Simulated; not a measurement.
# N2Br2H8, r2SCAN: a self-consistent calculation at fixed positions

Program: an electronic-structure code (development build), plane waves with its own PAW datasets. The cell is disordered. It was generated, and needn't be a real material.

## Input

Lengths are in Å, energies in eV and positions fractional. Keys for the starting density, mixing and convergence are left out.

```yaml
crystal:
  lattice:
    - [5.491791, 1.407567, 0.366185]
    - [-0.035173, 4.67197, 0.292324]
    - [-0.295583, 0.176098, 6.139825]
  atoms:
    - { symbol: "N", position: [0.087444, 0.771827, 0.987307] }
    - { symbol: "N", position: [0.955938, 0.325964, 0.866494] }
    - { symbol: Br, position: [0.525363, 0.512564, 0.413449] }
    - { symbol: Br, position: [0.093011, 0.140634, 0.357393] }
    - { symbol: H, position: [0.334445, 0.283641, 0.764068] }
    - { symbol: H, position: [0.730537, 0.678511, 0.04795] }
    - { symbol: H, position: [0.451977, 0.095679, 0.072143] }
    - { symbol: H, position: [0.712843, 0.951279, 0.251563] }
    - { symbol: H, position: [0.449428, 0.474211, 0.967973] }
    - { symbol: H, position: [0.80338, 0.730228, 0.656052] }
    - { symbol: H, position: [0.511221, 0.992438, 0.609064] }
    - { symbol: H, position: [0.130148, 0.676679, 0.646608] }
kpoints:
  mp_grid: { grid: [3, 4, 3], shift: [0.5, 0.0, 0.5] }
magnetization:
  spin_polarized: false
scf:
  occupations: { method: cold, width: 0.0519 }
  lower_state_search: "off"
hamiltonian:
  pseudopotentials: { kind: paw }
  xc: r2scan
basis:
  ecutwfc: 500
```

## Result

- Free energy: -6456.5137 eV per cell, -538.0428 eV per atom (its zero depends on the PAW datasets)
- Energy extrapolated to zero smearing: -6456.5137 eV per cell
- Valence electrons: 32
- k-points at the start of the run: 19
- Spin: not polarised

Electrons near each atom are the smooth valence density's integral over a sphere (radii in Å: N 1.02, Br 1.40, H 0.66). The spheres may overlap, only waves up to 11 Å⁻¹ are summed, and the values aren't ionic charges.

| Atom | Electrons |
|---|---|
| N 1 | 4.04 |
| N 2 | 4.04 |
| Br 3 | 5.82 |
| Br 4 | 5.81 |
| H 5 | 0.38 |
| H 6 | 0.37 |
| H 7 | 0.40 |
| H 8 | 0.39 |
| H 9 | 0.40 |
| H 10 | 0.39 |
| H 11 | 0.41 |
| H 12 | 0.37 |

Long-wave Fourier components of the smooth valence density, as its integral over the cell times exp(-iG·r), in electrons:

| h k l | d, Å | Re | Im |
|---|---|---|---|
| 0 0 1 | 6.124 | 0.01 | -2.14 |
| 1 0 0 | 5.509 | 4.91 | -2.57 |
| 0 1 0 | 4.522 | -2.56 | -1.85 |
| 1 0 1 | 4.101 | 5.06 | 2.22 |
| 1 0 -1 | 4.090 | 6.92 | -2.92 |
| 1 1 0 | 4.005 | 3.61 | -3.94 |
| 0 1 1 | 3.801 | 0.25 | 0.37 |
| 0 1 -1 | 3.494 | 0.38 | 4.15 |
| 1 1 1 | 3.481 | -2.58 | 0.45 |
| 1 1 -1 | 3.235 | 0.02 | 5.37 |
| 1 -1 0 | 3.141 | 2.97 | -0.48 |
| 0 0 2 | 3.062 | 3.45 | 7.13 |
| 1 -1 -1 | 2.865 | -4.96 | 2.77 |
| 2 0 0 | 2.755 | 6.64 | -3.53 |

This state isn't known to be the ground state.
